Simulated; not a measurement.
# Br4Si2H8C2, a composed functional: a self-consistent calculation at fixed positions

Program: an electronic-structure code (development build), plane waves with its own PAW datasets. The cell is a known structure type with other elements put in, at an estimated volume. It was generated, and needn't be a real material.

## Input

Lengths are in Å, energies in eV and positions fractional. Keys for the starting density, mixing and convergence are left out.

```yaml
crystal:
  lattice:
    - [6.183471, 0.0, 0.0]
    - [-2.982884, 5.95772, 0.0]
    - [-0.899277, -2.745704, 7.983668]
  atoms:
    - { symbol: Br, position: [0.96486, 0.8448, 0.16215] }
    - { symbol: Br, position: [0.03514, 0.1552, 0.83785] }
    - { symbol: Br, position: [0.46946, 0.67963, 0.34287] }
    - { symbol: Br, position: [0.53054, 0.32037, 0.65713] }
    - { symbol: Si, position: [0.78179, 0.62852, 0.30722] }
    - { symbol: Si, position: [0.21821, 0.37148, 0.69278] }
    - { symbol: H, position: [0.944, 0.72, 0.464] }
    - { symbol: H, position: [0.056, 0.28, 0.536] }
    - { symbol: C, position: [0.6746, 0.3026, 0.1909] }
    - { symbol: C, position: [0.3254, 0.6974, 0.8091] }
    - { symbol: H, position: [0.548686, 0.243253, 0.064647] }
    - { symbol: H, position: [0.451314, 0.756747, 0.935353] }
    - { symbol: H, position: [0.572351, 0.192537, 0.266917] }
    - { symbol: H, position: [0.427649, 0.807463, 0.733083] }
    - { symbol: H, position: [0.840411, 0.284307, 0.166392] }
    - { symbol: H, position: [0.159589, 0.715693, 0.833608] }
kpoints:
  mp_grid: { grid: [4, 3, 3], shift: [0.5, 0.0, 0.0] }
magnetization:
  spin_polarized: false
scf:
  occupations: { method: fermi_dirac }
  lower_state_search: "off"
hamiltonian:
  pseudopotentials: { kind: paw }
  xc: { exchange: { rpbe: 0.27, slater: 0.73 }, correlation: lyp }
basis:
  ecutwfc: 420
```

## Result

- Free energy: -12586.7151 eV per cell, -786.6697 eV per atom (its zero depends on the PAW datasets)
- Energy extrapolated to zero smearing: -12586.7151 eV per cell
- Valence electrons: 52
- k-points at the start of the run: 18
- Spin: not polarised

Electrons near each atom are the smooth valence density's integral over a sphere (radii in Å: Br 1.40, Si 1.40, H 0.66, C 1.06). The spheres may overlap, only waves up to 11 Å⁻¹ are summed, and the values aren't ionic charges.

| Atom | Electrons |
|---|---|
| Br 1 | 6.18 |
| Br 2 | 6.18 |
| Br 3 | 6.17 |
| Br 4 | 6.17 |
| Si 5 | 4.30 |
| Si 6 | 4.30 |
| H 7 | 0.76 |
| H 8 | 0.76 |
| C 9 | 4.37 |
| C 10 | 4.37 |
| H 11 | 0.81 |
| H 12 | 0.81 |
| H 13 | 0.81 |
| H 14 | 0.81 |
| H 15 | 0.81 |
| H 16 | 0.81 |

Long-wave Fourier components of the smooth valence density, as its integral over the cell times exp(-iG·r), in electrons:

| h k l | d, Å | Re | Im |
|---|---|---|---|
| 0 0 1 | 7.984 | 0.68 | 0.00 |
| 0 1 0 | 5.634 | -4.52 | 0.00 |
| 0 1 -1 | 5.527 | -3.57 | 0.00 |
| 1 -1 0 | 5.436 | 5.50 | 0.00 |
| 1 0 0 | 5.358 | -2.78 | 0.00 |
| 1 0 -1 | 5.065 | -5.75 | 0.00 |
| 1 -1 1 | 4.632 | -8.86 | 0.00 |
| 1 -1 -1 | 4.367 | 5.23 | 0.00 |
| 0 1 1 | 4.027 | 11.3 | 0.00 |
| 1 0 1 | 4.014 | 16.1 | 0.00 |
| 0 0 2 | 3.992 | -14.1 | 0.00 |
| 0 1 -2 | 3.912 | 10.8 | 0.00 |
| 1 0 -2 | 3.663 | -2.92 | 0.00 |
| 1 1 -1 | 3.361 | 1.81 | 0.00 |

This state isn't known to be the ground state.
